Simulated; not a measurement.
# NbSc, r2SCAN: a self-consistent calculation at fixed positions

Program: an electronic-structure code (development build), plane waves with its own PAW datasets. The system is an isolated atom, molecule or cluster in a periodic box.

## Input

Lengths are in Å, energies in eV and positions fractional. Keys for the starting density, mixing and convergence are left out.

```yaml
crystal:
  lattice:
    - [13.818875, 0.0, 0.0]
    - [0.0, 13.818875, 0.0]
    - [0.0, 0.0, 13.818875]
  atoms:
    - { symbol: Nb, position: [0.5, 0.5, 0.319088017], spin: 5.0 }
    - { symbol: Sc, position: [0.5, 0.5, 0.680911983], spin: 1.0 }
kpoints:
  mp_grid: { grid: [1, 1, 1], shift: [0.0, 0.0, 0.0] }
magnetization:
  spin_polarized: true
scf:
  occupations: { method: cold, width: 0.0987 }
hamiltonian:
  pseudopotentials: { kind: paw }
  xc: r2scan
basis:
  ecutwfc: 500
```

## Result

- Free energy: -6693.9278 eV per cell, -3346.9639 eV per atom (its zero depends on the PAW datasets)
- Energy extrapolated to zero smearing: -6693.9278 eV per cell
- Valence electrons: 24
- k-points at the start of the run: 1 (the crystal's symmetry wasn't imposed)
- Spin: collinear
- Total spin moment of the cell: about 6.0 μB

Electrons near each atom are the smooth valence density's integral over a sphere (radii in Å: Nb 1.40, Sc 1.40). The spheres may overlap, only waves up to 11 Å⁻¹ are summed, and the values aren't ionic charges. The spin moments are the program's own, from other spheres that don't overlap.

| Atom | Electrons | Spin moment, μB |
|---|---|---|
| Nb 1 | 11.09 | 4.49 |
| Sc 2 | 9.26 | 1.04 |

Long-wave Fourier components of the smooth valence density, as its integral over the cell times exp(-iG·r), in electrons:

| h k l | d, Å | Re | Im |
|---|---|---|---|
| 0 0 1 | 13.819 | -9.75 | -1.77 |
| 0 1 0 | 13.819 | -23.1 | 0.00 |
| 1 0 0 | 13.819 | -23.1 | 0.00 |
| 0 1 1 | 9.771 | 9.38 | 1.70 |
| 0 1 -1 | 9.771 | 9.40 | -1.74 |
| 1 0 1 | 9.771 | 9.40 | 1.74 |
| 1 0 -1 | 9.771 | 9.38 | -1.70 |
| 1 1 0 | 9.771 | 22.2 | 0.00 |
| 1 -1 0 | 9.771 | 22.3 | -0.01 |
| 1 1 1 | 7.978 | -9.04 | -1.62 |
| 1 1 -1 | 7.978 | -9.05 | 1.63 |
| 1 -1 1 | 7.978 | -9.09 | -1.73 |
| 1 -1 -1 | 7.978 | -9.06 | 1.65 |
| 0 0 2 | 6.909 | -13.3 | 1.31 |

This state isn't known to be the ground state.
